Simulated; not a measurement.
# Cu3S8P2, PBE: a self-consistent calculation at fixed positions

Program: an electronic-structure code (development build), plane waves with its own PAW datasets. The cell is a known structure type with other elements put in, then strained and with its atoms displaced. It was generated, and needn't be a real material.

## Input

Lengths are in Å, energies in eV and positions fractional. Keys for the starting density, mixing and convergence are left out.

```yaml
crystal:
  lattice:
    - [6.717592, 0.051402, 0.225969]
    - [-3.314281, 5.836566, -0.152713]
    - [0.23929, -0.048579, 7.103643]
  atoms:
    - { symbol: Cu, position: [0.505218, 0.024199, 0.006099] }
    - { symbol: Cu, position: [0.00415, 0.478272, 0.004926] }
    - { symbol: Cu, position: [0.499381, 0.499699, 0.002465] }
    - { symbol: S, position: [0.17029, 0.812741, 0.173082] }
    - { symbol: S, position: [0.190909, 0.362257, 0.20739] }
    - { symbol: S, position: [0.647467, 0.826835, 0.179535] }
    - { symbol: S, position: [0.809533, 0.162418, 0.823363] }
    - { symbol: S, position: [0.338967, 0.186715, 0.808003] }
    - { symbol: S, position: [0.817503, 0.651654, 0.823772] }
    - { symbol: P, position: [0.317613, 0.666859, 0.305819] }
    - { symbol: P, position: [0.666238, 0.320081, 0.6929] }
    - { symbol: S, position: [0.33112, 0.658072, 0.58314] }
    - { symbol: S, position: [0.666079, 0.339019, 0.416323] }
kpoints:
  mp_grid: { grid: [3, 3, 3], shift: [0.5, 0.0, 0.5] }
magnetization:
  spin_polarized: false
scf:
  occupations: { method: fermi_dirac }
  lower_state_search: "off"
hamiltonian:
  pseudopotentials: { kind: paw }
  xc: pbe
basis:
  ecutwfc: 420
```

## Result

- Free energy: -28603.9015 eV per cell, -2200.3001 eV per atom (its zero depends on the PAW datasets)
- Energy extrapolated to zero smearing: -28603.7782 eV per cell
- Valence electrons: 115
- k-points at the start of the run: 14
- Spin: not polarised

Electrons near each atom are the smooth valence density's integral over a sphere (radii in Å: Cu 1.40, S 1.32, P 1.39). The spheres may overlap, only waves up to 11 Å⁻¹ are summed, and the values aren't ionic charges.

| Atom | Electrons |
|---|---|
| Cu 1 | 18.78 |
| Cu 2 | 18.63 |
| Cu 3 | 18.91 |
| S 4 | 5.59 |
| S 5 | 5.66 |
| S 6 | 5.44 |
| S 7 | 5.61 |
| S 8 | 5.46 |
| S 9 | 5.41 |
| P 10 | 6.00 |
| P 11 | 5.63 |
| S 12 | 5.39 |
| S 13 | 5.40 |

Long-wave Fourier components of the smooth valence density, as its integral over the cell times exp(-iG·r), in electrons:

| h k l | d, Å | Re | Im |
|---|---|---|---|
| 0 0 1 | 7.091 | 54.1 | -1.69 |
| 0 1 0 | 5.861 | -23.7 | -4.77 |
| 1 0 0 | 5.861 | -23.4 | -0.24 |
| 1 -1 0 | 5.781 | -22.2 | 1.32 |
| 1 0 1 | 4.637 | -20.3 | 1.00 |
| 1 -1 1 | 4.631 | -2.49 | 2.11 |
| 0 1 -1 | 4.550 | -19.3 | -4.70 |
| 0 1 1 | 4.486 | -1.91 | -2.57 |
| 1 0 -1 | 4.407 | -2.50 | 0.93 |
| 1 -1 -1 | 4.344 | -19.2 | -1.07 |
| 0 0 2 | 3.546 | 33.4 | -2.11 |
| 1 1 0 | 3.400 | -10.6 | 3.03 |
| 1 -2 0 | 3.353 | -11.2 | -7.80 |
| 2 -1 0 | 3.353 | -10.8 | 3.25 |

This state isn't known to be the ground state.
